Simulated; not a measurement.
# Sr2V2O6, r2SCAN: a self-consistent calculation at fixed positions

Program: an electronic-structure code (development build), plane waves with its own PAW datasets. The cell matches entry 1512117 of the Crystallography Open Database, at 0.995 times its volume per atom.

## Input

Lengths are in Å, energies in eV and positions fractional. Keys for the starting density, mixing and convergence are left out.

```yaml
crystal:
  lattice:
    - [3.83479302, 3.83479302, 0.0]
    - [0.0, 3.83479302, 3.83479302]
    - [3.83479302, 0.0, 3.83479302]
  atoms:
    - { symbol: Sr, position: [0.25, 0.25, 0.25] }
    - { symbol: Sr, position: [0.75, 0.75, 0.75] }
    - { symbol: V, position: [0.0, 0.0, 0.0], spin: 2.0 }
    - { symbol: V, position: [0.5, 0.5, 0.5], spin: 2.0 }
    - { symbol: O, position: [0.25, 0.75, 0.25] }
    - { symbol: O, position: [0.75, 0.25, 0.75] }
    - { symbol: O, position: [0.25, 0.25, 0.75] }
    - { symbol: O, position: [0.75, 0.75, 0.25] }
    - { symbol: O, position: [0.25, 0.75, 0.75] }
    - { symbol: O, position: [0.75, 0.25, 0.25] }
kpoints:
  mp_grid: { grid: [4, 4, 4], shift: [0.0, 0.0, 0.0] }
magnetization:
  spin_polarized: true
scf:
  occupations: { method: cold, width: 0.0757 }
hamiltonian:
  pseudopotentials: { kind: paw }
  xc: r2scan
basis:
  ecutwfc: 500
```

## Result

- Free energy: -16370.6505 eV per cell, -1637.0650 eV per atom (its zero depends on the PAW datasets)
- Energy extrapolated to zero smearing: -16370.6502 eV per cell
- Valence electrons: 82
- k-points at the start of the run: 8
- Spin: collinear
- Total spin moment of the cell: about 2.0 μB

Electrons near each atom are the smooth valence density's integral over a sphere (radii in Å: Sr 1.40, V 1.40, O 0.95). The spheres may overlap, only waves up to 11 Å⁻¹ are summed, and the values aren't ionic charges. The spin moments are the program's own, from other spheres that don't overlap.

| Atom | Electrons | Spin moment, μB |
|---|---|---|
| Sr 1 | 8.08 | 0.00 |
| Sr 2 | 8.08 | 0.00 |
| V 3 | 13.50 | 0.82 |
| V 4 | 13.50 | 0.82 |
| O 5 | 5.78 | -0.02 |
| O 6 | 5.78 | -0.02 |
| O 7 | 5.78 | -0.02 |
| O 8 | 5.78 | -0.02 |
| O 9 | 5.78 | -0.02 |
| O 10 | 5.78 | -0.02 |

Long-wave Fourier components of the smooth valence density, as its integral over the cell times exp(-iG·r), in electrons:

| h k l | d, Å | Re | Im |
|---|---|---|---|
| 0 1 1 | 3.835 | 17.2 | 0.00 |
| 1 0 1 | 3.835 | 17.2 | 0.00 |
| 1 1 0 | 3.835 | 17.2 | 0.00 |
| 0 1 -1 | 2.712 | 14.8 | 0.00 |
| 1 0 -1 | 2.712 | 14.8 | 0.00 |
| 1 1 2 | 2.712 | 14.8 | 0.00 |
| 1 -1 0 | 2.712 | 14.8 | 0.00 |
| 1 2 1 | 2.712 | 14.8 | 0.00 |
| 2 1 1 | 2.712 | 14.8 | 0.00 |
| 0 0 2 | 2.214 | -14.1 | 0.00 |
| 0 2 0 | 2.214 | -14.1 | 0.00 |
| 2 0 0 | 2.214 | -14.1 | 0.00 |
| 2 2 2 | 2.214 | -14.1 | 0.00 |
| 0 2 2 | 1.917 | 32.0 | 0.00 |

This state isn't known to be the ground state.
